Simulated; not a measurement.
# ErO2, PBE: a self-consistent calculation at fixed positions

Program: an electronic-structure code (development build), plane waves with its own PAW datasets. The system is an isolated atom, molecule or cluster in a periodic box.

## Input

Lengths are in Å, energies in eV and positions fractional. Keys for the starting density, mixing and convergence are left out.

```yaml
crystal:
  lattice:
    - [11.3818, 0.0, 0.0]
    - [0.0, 11.618017, 0.0]
    - [0.0, 0.0, 10.175406]
  atoms:
    - { symbol: Er, position: [0.506436666, 0.501079321, 0.438526346], spin: 3 }
    - { symbol: O, position: [0.607954483, 0.615925543, 0.561473654] }
    - { symbol: O, position: [0.392045517, 0.384074457, 0.548595397] }
kpoints:
  mp_grid: { grid: [1, 1, 1], shift: [0.0, 0.0, 0.0] }
magnetization:
  spin_polarized: true
scf:
  occupations: { method: fermi_dirac, width: 0.0135 }
hamiltonian:
  pseudopotentials: { kind: paw }
  xc: pbe
basis:
  ecutwfc: 420
```

## Result

- Free energy: -13217.7110 eV per cell, -4405.9037 eV per atom (its zero depends on the PAW datasets)
- Energy extrapolated to zero smearing: -13217.7110 eV per cell
- Valence electrons: 34
- k-points at the start of the run: 1
- Spin: collinear
- Total spin moment of the cell: about 4.0 μB

Electrons near each atom are the smooth valence density's integral over a sphere (radii in Å: Er 1.40, O 0.95). The spheres may overlap, only waves up to 11 Å⁻¹ are summed, and the values aren't ionic charges. The spin moments are the program's own, from other spheres that don't overlap.

| Atom | Electrons | Spin moment, μB |
|---|---|---|
| Er 1 | 19.96 | 2.58 |
| O 2 | 5.38 | 0.59 |
| O 3 | 5.36 | 0.64 |

Long-wave Fourier components of the smooth valence density, as its integral over the cell times exp(-iG·r), in electrons:

| h k l | d, Å | Re | Im |
|---|---|---|---|
| 0 1 0 | 11.618 | -29.8 | 0.14 |
| 1 0 0 | 11.382 | -30.1 | 0.83 |
| 0 0 1 | 10.175 | -30.6 | -3.15 |
| 1 1 0 | 8.130 | 21.6 | -0.93 |
| 1 -1 0 | 8.130 | 32.2 | -0.67 |
| 0 1 1 | 7.655 | 26.5 | 4.13 |
| 0 1 -1 | 7.655 | 27.1 | -4.17 |
| 1 0 1 | 7.586 | 27.1 | 3.38 |
| 1 0 -1 | 7.586 | 27.1 | -4.64 |
| 1 1 1 | 6.352 | -19.3 | -5.69 |
| 1 1 -1 | 6.352 | -19.5 | 7.05 |
| 1 -1 1 | 6.352 | -29.2 | -2.49 |
| 1 -1 -1 | 6.352 | -28.7 | 3.69 |
| 0 2 0 | 5.809 | 20.0 | -0.24 |

This state isn't known to be the ground state.
